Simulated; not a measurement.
# Au4Cd4, r2SCAN: a self-consistent calculation at fixed positions

Program: an electronic-structure code (development build), plane waves with its own PAW datasets. The cell is disordered. It was generated, and needn't be a real material.

## Input

Lengths are in Å, energies in eV and positions fractional. Keys for the starting density, mixing and convergence are left out.

```yaml
crystal:
  lattice:
    - [5.397042, -0.092067, -0.769716]
    - [0.708052, 4.635432, -0.166375]
    - [0.319756, -0.870429, 6.103383]
  atoms:
    - { symbol: Au, position: [0.914574, 0.392273, 0.269303] }
    - { symbol: Au, position: [0.608271, 0.980939, 0.083962] }
    - { symbol: Au, position: [0.052706, 0.908736, 0.449908] }
    - { symbol: Au, position: [0.422421, 0.533936, 0.240797] }
    - { symbol: Cd, position: [0.914324, 0.410728, 0.725375] }
    - { symbol: Cd, position: [0.378554, 0.567488, 0.685494] }
    - { symbol: Cd, position: [0.561874, 0.003122, 0.521616] }
    - { symbol: Cd, position: [0.100394, 0.893421, 0.013744] }
kpoints:
  mp_grid: { grid: [4, 4, 3], shift: [0.5, 0.0, 0.5] }
magnetization:
  spin_polarized: false
scf:
  occupations: { method: cold, width: 0.0429 }
  lower_state_search: "off"
hamiltonian:
  pseudopotentials: { kind: paw }
  xc: r2scan
basis:
  ecutwfc: 500
```

## Result

- Free energy: -85726.0341 eV per cell, -10715.7543 eV per atom (its zero depends on the PAW datasets)
- Energy extrapolated to zero smearing: -85726.0340 eV per cell
- Valence electrons: 156
- k-points at the start of the run: 24
- Spin: not polarised

Electrons near each atom are the smooth valence density's integral over a sphere (radii in Å: Au 1.40, Cd 1.40). The spheres may overlap, only waves up to 11 Å⁻¹ are summed, and the values aren't ionic charges.

| Atom | Electrons |
|---|---|
| Au 1 | 18.00 |
| Au 2 | 17.94 |
| Au 3 | 18.09 |
| Au 4 | 18.03 |
| Cd 5 | 18.80 |
| Cd 6 | 18.92 |
| Cd 7 | 18.89 |
| Cd 8 | 18.92 |

Long-wave Fourier components of the smooth valence density, as its integral over the cell times exp(-iG·r), in electrons:

| h k l | d, Å | Re | Im |
|---|---|---|---|
| 0 0 1 | 6.074 | -12.2 | -11.9 |
| 1 0 0 | 5.389 | 2.62 | -1.16 |
| 0 1 0 | 4.590 | 1.58 | 11.7 |
| 1 0 -1 | 4.167 | 0.50 | -2.80 |
| 0 1 -1 | 3.974 | 5.20 | 15.2 |
| 1 0 1 | 3.908 | 8.75 | 0.49 |
| 1 1 0 | 3.733 | 18.9 | -0.40 |
| 1 1 -1 | 3.457 | -0.43 | 2.99 |
| 0 1 1 | 3.414 | 5.92 | -6.58 |
| 1 -1 0 | 3.296 | -22.3 | 14.0 |
| 0 0 2 | 3.037 | -3.69 | -21.8 |
| 1 -1 1 | 2.990 | 1.13 | -12.6 |
| 1 1 1 | 2.961 | 6.50 | -3.33 |
| 1 -1 -1 | 2.812 | 6.92 | -0.36 |

This state isn't known to be the ground state.
